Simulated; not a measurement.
# W2Fe2O7F, PBE +U: a self-consistent calculation at fixed positions

Program: an electronic-structure code (development build), plane waves with its own PAW datasets. The cell is a crystal's, with a point defect. It was generated, and needn't be a real material.

## Input

Lengths are in Å, energies in eV and positions fractional. Keys for the starting density, mixing and convergence are left out.

```yaml
crystal:
  lattice:
    - [4.83856, 0.003475, -0.006928]
    - [0.004185, 5.859312, 0.01269]
    - [-0.022274, 0.011016, 5.085027]
  atoms:
    - { symbol: W, position: [0.014242, 0.171302, 0.254093] }
    - { symbol: W, position: [0.003366, 0.824213, 0.746534] }
    - { symbol: Fe, position: [0.503026, 0.335246, 0.74258] }
    - { symbol: Fe, position: [0.505967, 0.669743, 0.245607] }
    - { symbol: O, position: [0.190105, 0.114992, 0.583651] }
    - { symbol: O, position: [0.763253, 0.105388, 0.924333] }
    - { symbol: O, position: [0.791603, 0.903768, 0.417041] }
    - { symbol: O, position: [0.201348, 0.898689, 0.09049] }
    - { symbol: O, position: [0.257992, 0.37802, 0.080187] }
    - { symbol: O, position: [0.738728, 0.390698, 0.414959] }
    - { symbol: O, position: [0.740167, 0.62214, 0.927407] }
    - { symbol: F, position: [0.252994, 0.592853, 0.599329] }
kpoints:
  mp_grid: { grid: [4, 3, 4], shift: [0.0, 0.0, 0.0] }
magnetization:
  spin_polarized: false
scf:
  occupations: { method: fermi_dirac }
  lower_state_search: "off"
hamiltonian:
  pseudopotentials: { kind: paw }
  xc: pbe
  hubbard:
    projectors: all-electron-ortho-atomic
    sites: [{ species: Fe, l: d, u_eff: 1.63 }]
basis:
  ecutwfc: 420
```

## Result

- Free energy: -34505.7521 eV per cell, -2875.4793 eV per atom (its zero depends on the PAW datasets)
- Energy extrapolated to zero smearing: -34505.6563 eV per cell
- Valence electrons: 109
- k-points at the start of the run: 26
- Spin: not polarised

Electrons near each atom are the smooth valence density's integral over a sphere (radii in Å: W 1.40, Fe 1.40, O 0.95, F 0.96). The spheres may overlap, only waves up to 11 Å⁻¹ are summed, and the values aren't ionic charges.

| Atom | Electrons |
|---|---|
| W 1 | 12.87 |
| W 2 | 12.60 |
| Fe 3 | 15.55 |
| Fe 4 | 15.42 |
| O 5 | 5.74 |
| O 6 | 5.62 |
| O 7 | 5.69 |
| O 8 | 5.71 |
| O 9 | 5.65 |
| O 10 | 5.61 |
| O 11 | 5.62 |
| F 12 | 6.75 |

Eigenvalues of the Hubbard occupation matrices (for one spin):

- Fe 3 3d: 0.18 0.21 0.95 0.96 0.97
- Fe 4 3d: 0.19 0.20 0.95 0.97 0.97

Long-wave Fourier components of the smooth valence density, as its integral over the cell times exp(-iG·r), in electrons:

| h k l | d, Å | Re | Im |
|---|---|---|---|
| 0 1 0 | 5.859 | -3.91 | -0.28 |
| 0 0 1 | 5.085 | -0.88 | 0.26 |
| 1 0 0 | 4.838 | -2.48 | -0.72 |
| 0 1 1 | 3.849 | 6.67 | -0.61 |
| 0 1 -1 | 3.832 | -4.66 | 3.03 |
| 1 1 0 | 3.733 | 24.0 | 1.15 |
| 1 -1 0 | 3.728 | 26.3 | 0.60 |
| 1 0 -1 | 3.515 | -2.18 | 1.01 |
| 1 0 1 | 3.495 | -0.43 | 0.67 |
| 1 -1 -1 | 3.017 | -28.4 | 0.79 |
| 1 1 -1 | 3.012 | 30.2 | -2.14 |
| 1 1 1 | 3.007 | -34.7 | 0.30 |
| 1 -1 1 | 2.996 | 28.9 | -2.45 |
| 0 2 0 | 2.930 | -11.5 | -0.73 |

This state isn't known to be the ground state.
